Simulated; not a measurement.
# Na3OCNY2S4, r2SCAN: a self-consistent calculation at fixed positions

Program: an electronic-structure code (development build), plane waves with its own PAW datasets. The cell is a stack of two films. It was generated, and needn't be a real material.

## Input

Lengths are in Å, energies in eV and positions fractional. Keys for the starting density, mixing and convergence are left out.

```yaml
crystal:
  lattice:
    - [6.265559, -0.004028, 0.017272]
    - [-1.157334, 3.573904, -0.005467]
    - [0.031433, -0.007205, 11.349878]
  atoms:
    - { symbol: Na, position: [0.906624, 0.745019, 0.045812] }
    - { symbol: O, position: [0.225052, 0.908428, 0.174823] }
    - { symbol: C, position: [0.45677, 0.017713, 0.157069] }
    - { symbol: "N", position: [0.676503, 0.133083, 0.139853] }
    - { symbol: "Y", position: [0.778758, 0.100538, 0.373765] }
    - { symbol: "Y", position: [0.860946, 0.640027, 0.730165] }
    - { symbol: Na, position: [0.317123, 0.374296, 0.551125] }
    - { symbol: Na, position: [0.41147, 0.928573, 0.906147] }
    - { symbol: S, position: [0.024754, 0.72258, 0.462048] }
    - { symbol: S, position: [0.110647, 0.267518, 0.820454] }
    - { symbol: S, position: [0.523131, 0.479318, 0.279187] }
    - { symbol: S, position: [0.608449, 0.017354, 0.636267] }
kpoints:
  mp_grid: { grid: [3, 5, 2], shift: [0.5, 0.0, 0.5] }
magnetization:
  spin_polarized: false
scf:
  occupations: { method: fermi_dirac, width: 0.0505 }
  lower_state_search: "off"
hamiltonian:
  pseudopotentials: { kind: paw }
  xc: r2scan
basis:
  ecutwfc: 500
```

## Result

- Free energy: -17023.3686 eV per cell, -1418.6140 eV per atom (its zero depends on the PAW datasets)
- Energy extrapolated to zero smearing: -17023.3617 eV per cell
- Valence electrons: 88
- k-points at the start of the run: 15
- Spin: not polarised

Electrons near each atom are the smooth valence density's integral over a sphere (radii in Å: Na 1.40, O 0.95, C 1.06, N 1.02, Y 1.40, S 1.32). The spheres may overlap, only waves up to 11 Å⁻¹ are summed, and the values aren't ionic charges.

| Atom | Electrons |
|---|---|
| Na 1 | 8.22 |
| O 2 | 5.70 |
| C 3 | 4.45 |
| N 4 | 5.06 |
| Y 5 | 8.87 |
| Y 6 | 8.87 |
| Na 7 | 8.32 |
| Na 8 | 8.23 |
| S 9 | 5.44 |
| S 10 | 5.43 |
| S 11 | 5.45 |
| S 12 | 5.43 |

Long-wave Fourier components of the smooth valence density, as its integral over the cell times exp(-iG·r), in electrons:

| h k l | d, Å | Re | Im |
|---|---|---|---|
| 0 0 1 | 11.350 | -1.27 | -1.80 |
| 1 0 0 | 5.960 | -0.73 | 5.46 |
| 0 0 2 | 5.675 | -1.58 | -4.52 |
| 1 0 1 | 5.287 | 3.75 | 3.02 |
| 1 0 -1 | 5.266 | -3.99 | -6.83 |
| 1 0 2 | 4.120 | 2.52 | -3.62 |
| 1 0 -2 | 4.100 | 2.90 | -8.25 |
| 0 0 3 | 3.783 | -5.98 | -3.25 |
| 1 -1 0 | 3.592 | -5.00 | -8.56 |
| 0 1 0 | 3.573 | 10.4 | 4.94 |
| 1 -1 1 | 3.429 | -10.0 | -7.12 |
| 1 -1 -1 | 3.421 | -6.37 | -13.2 |
| 0 1 -1 | 3.409 | 12.0 | 17.8 |
| 0 1 1 | 3.407 | 9.03 | 3.83 |

This state isn't known to be the ground state.
